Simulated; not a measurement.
# NiAl, PBE: a self-consistent calculation at fixed positions

Program: an electronic-structure code (development build), plane waves with its own PAW datasets. The cell is a known structure type with other elements put in, at an estimated volume. It was generated, and needn't be a real material.

## Input

Lengths are in Å, energies in eV and positions fractional. Keys for the starting density, mixing and convergence are left out.

```yaml
crystal:
  lattice:
    - [2.865305, 0.0, 0.0]
    - [0.0, 2.865305, 0.0]
    - [0.0, 0.0, 2.865305]
  atoms:
    - { symbol: Ni, position: [0.5, 0.5, 0.5] }
    - { symbol: Al, position: [0.0, 0.0, 0.0] }
kpoints:
  mp_grid: { grid: [6, 6, 6], shift: [0.0, 0.0, 0.0] }
magnetization:
  spin_polarized: false
scf:
  occupations: { method: gaussian, width: 0.0341 }
  lower_state_search: "off"
hamiltonian:
  pseudopotentials: { kind: paw }
  xc: pbe
basis:
  ecutwfc: 420
```

## Result

- Free energy: -6378.4900 eV per cell, -3189.2450 eV per atom (its zero depends on the PAW datasets)
- Energy extrapolated to zero smearing: -6378.4889 eV per cell
- Valence electrons: 21
- k-points at the start of the run: 20
- Spin: not polarised

Electrons near each atom are the smooth valence density's integral over a sphere (radii in Å: Ni 1.38, Al 1.40). The spheres may overlap, only waves up to 11 Å⁻¹ are summed, and the values aren't ionic charges.

| Atom | Electrons |
|---|---|
| Ni 1 | 17.98 |
| Al 2 | 2.54 |

Long-wave Fourier components of the smooth valence density, as its integral over the cell times exp(-iG·r), in electrons:

| h k l | d, Å | Re | Im |
|---|---|---|---|
| 0 0 1 | 2.865 | -12.9 | 0.00 |
| 0 1 0 | 2.865 | -12.9 | 0.00 |
| 1 0 0 | 2.865 | -12.9 | 0.00 |
| 0 1 1 | 2.026 | 10.4 | 0.00 |
| 0 1 -1 | 2.026 | 10.4 | 0.00 |
| 1 0 1 | 2.026 | 10.4 | 0.00 |
| 1 0 -1 | 2.026 | 10.4 | 0.00 |
| 1 1 0 | 2.026 | 10.4 | 0.00 |
| 1 -1 0 | 2.026 | 10.4 | 0.00 |
| 1 1 1 | 1.654 | -8.90 | 0.00 |
| 1 1 -1 | 1.654 | -8.90 | 0.00 |
| 1 -1 1 | 1.654 | -8.90 | 0.00 |
| 1 -1 -1 | 1.654 | -8.90 | 0.00 |
| 0 0 2 | 1.433 | 7.27 | 0.00 |

This state isn't known to be the ground state.
